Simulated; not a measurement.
# P2In7VCs, r2SCAN: a self-consistent calculation at fixed positions

Program: an electronic-structure code (development build), plane waves with its own PAW datasets. The cell is a known structure type with other elements put in, at an estimated volume. It was generated, and needn't be a real material.

## Input

Lengths are in Å, energies in eV and positions fractional. Keys for the starting density, mixing and convergence are left out.

```yaml
crystal:
  lattice:
    - [4.473576, 4.95032, 0.0]
    - [4.473576, -4.95032, 0.0]
    - [0.994704, 0.0, -6.928462]
  atoms:
    - { symbol: P, position: [0.9455, 0.6605, 0.5806] }
    - { symbol: P, position: [0.3395, 0.0545, 0.4194] }
    - { symbol: In, position: [0.6826, 0.6338, 0.7743] }
    - { symbol: In, position: [0.3662, 0.3174, 0.2257] }
    - { symbol: In, position: [0.8561, 0.5295, 0.3352] }
    - { symbol: In, position: [0.4705, 0.1439, 0.6648] }
    - { symbol: In, position: [0.1842, 0.5564, 0.7199] }
    - { symbol: In, position: [0.4436, 0.8158, 0.2801] }
    - { symbol: In, position: [0.0068, 0.9932, 0.5] }
    - { symbol: V, position: [0.4975, 0.5025, 0.5] }
    - { symbol: Cs, position: [0.89532, 0.10468, 0.0] }
kpoints:
  mp_grid: { grid: [3, 3, 3], shift: [0.5, 0.5, 0.5] }
magnetization:
  spin_polarized: false
scf:
  occupations: { method: fermi_dirac }
  lower_state_search: "off"
hamiltonian:
  pseudopotentials: { kind: paw }
  xc: r2scan
basis:
  ecutwfc: 500
```

## Result

- Free energy: -49388.3460 eV per cell, -4489.8496 eV per atom (its zero depends on the PAW datasets)
- Energy extrapolated to zero smearing: -49388.1972 eV per cell
- Valence electrons: 123
- k-points at the start of the run: 10
- Spin: not polarised

Electrons near each atom are the smooth valence density's integral over a sphere (radii in Å: P 1.39, In 1.40, V 1.40, Cs 1.40). The spheres may overlap, only waves up to 11 Å⁻¹ are summed, and the values aren't ionic charges.

| Atom | Electrons |
|---|---|
| P 1 | 5.97 |
| P 2 | 5.97 |
| In 3 | 11.82 |
| In 4 | 11.82 |
| In 5 | 11.79 |
| In 6 | 11.79 |
| In 7 | 11.82 |
| In 8 | 11.82 |
| In 9 | 11.90 |
| V 10 | 12.45 |
| Cs 11 | 6.70 |

Long-wave Fourier components of the smooth valence density, as its integral over the cell times exp(-iG·r), in electrons:

| h k l | d, Å | Re | Im |
|---|---|---|---|
| 0 0 1 | 6.928 | -36.1 | 0.00 |
| 0 1 0 | 6.601 | -15.9 | 4.11 |
| 1 0 0 | 6.601 | -15.9 | -4.11 |
| 0 1 1 | 5.054 | 0.49 | -9.68 |
| 1 0 1 | 5.054 | 0.49 | 9.68 |
| 1 -1 0 | 4.950 | 16.9 | -11.3 |
| 0 1 -1 | 4.545 | 8.99 | -0.65 |
| 1 0 -1 | 4.545 | 8.99 | 0.65 |
| 1 1 0 | 4.428 | -3.43 | 0.00 |
| 1 -1 1 | 4.028 | -7.37 | 14.9 |
| 1 -1 -1 | 4.028 | -7.37 | 14.9 |
| 1 1 1 | 3.998 | -18.4 | 0.00 |
| 1 1 -1 | 3.512 | 7.54 | 0.00 |
| 0 0 2 | 3.464 | -15.8 | 0.00 |

This state isn't known to be the ground state.
